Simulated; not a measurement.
# Pb8Si4, r2SCAN: a self-consistent calculation at fixed positions

Program: an electronic-structure code (development build), plane waves with its own PAW datasets. The cell is a known structure type with other elements put in, at an estimated volume. It was generated, and needn't be a real material.

## Input

Lengths are in Å, energies in eV and positions fractional. Keys for the starting density, mixing and convergence are left out.

```yaml
crystal:
  lattice:
    - [6.515775, 0.0, 0.0]
    - [0.0, 4.820074, 0.0]
    - [0.0, 0.0, 9.253092]
  atoms:
    - { symbol: Pb, position: [0.16511, 0.25, 0.06662] }
    - { symbol: Pb, position: [0.33489, 0.75, 0.56662] }
    - { symbol: Pb, position: [0.66511, 0.25, 0.43338] }
    - { symbol: Pb, position: [0.83489, 0.75, 0.93338] }
    - { symbol: Pb, position: [0.04293, 0.25, 0.71063] }
    - { symbol: Pb, position: [0.45707, 0.75, 0.21063] }
    - { symbol: Pb, position: [0.54293, 0.25, 0.78937] }
    - { symbol: Pb, position: [0.95707, 0.75, 0.28937] }
    - { symbol: Si, position: [0.2016, 0.25, 0.39316] }
    - { symbol: Si, position: [0.2984, 0.75, 0.89316] }
    - { symbol: Si, position: [0.7016, 0.25, 0.10684] }
    - { symbol: Si, position: [0.7984, 0.75, 0.60684] }
kpoints:
  mp_grid: { grid: [3, 4, 2], shift: [0.5, 0.5, 0.5] }
magnetization:
  spin_polarized: false
scf:
  occupations: { method: fermi_dirac }
  lower_state_search: "off"
hamiltonian:
  pseudopotentials: { kind: paw }
  xc: r2scan
basis:
  ecutwfc: 500
```

## Result

- Free energy: -97917.5827 eV per cell, -8159.7986 eV per atom (its zero depends on the PAW datasets)
- Energy extrapolated to zero smearing: -97917.4696 eV per cell
- Valence electrons: 128
- k-points at the start of the run: 4
- Spin: not polarised

Electrons near each atom are the smooth valence density's integral over a sphere (radii in Å: Pb 1.40, Si 1.40). The spheres may overlap, only waves up to 11 Å⁻¹ are summed, and the values aren't ionic charges.

| Atom | Electrons |
|---|---|
| Pb 1 | 12.03 |
| Pb 2 | 12.03 |
| Pb 3 | 12.03 |
| Pb 4 | 12.03 |
| Pb 5 | 12.02 |
| Pb 6 | 12.02 |
| Pb 7 | 12.02 |
| Pb 8 | 12.02 |
| Si 9 | 3.02 |
| Si 10 | 3.02 |
| Si 11 | 3.02 |
| Si 12 | 3.02 |

Long-wave Fourier components of the smooth valence density, as its integral over the cell times exp(-iG·r), in electrons:

| h k l | d, Å | Re | Im |
|---|---|---|---|
| 1 0 1 | 5.327 | 7.65 | 0.00 |
| 1 0 -1 | 5.327 | 7.65 | 0.00 |
| 0 0 2 | 4.627 | -6.62 | 0.00 |
| 0 1 1 | 4.275 | 17.1 | 0.00 |
| 0 1 -1 | 4.275 | -17.1 | 0.00 |
| 1 0 2 | 3.772 | -21.5 | 0.00 |
| 1 0 -2 | 3.772 | 21.5 | 0.00 |
| 1 1 1 | 3.574 | -20.5 | 0.00 |
| 1 1 -1 | 3.574 | -20.5 | 0.00 |
| 1 -1 1 | 3.574 | 20.5 | 0.00 |
| 1 -1 -1 | 3.574 | 20.5 | 0.00 |
| 2 0 0 | 3.258 | 7.86 | 0.00 |
| 2 0 1 | 3.073 | 2.79 | 0.00 |
| 2 0 -1 | 3.073 | -2.79 | 0.00 |

This state isn't known to be the ground state.
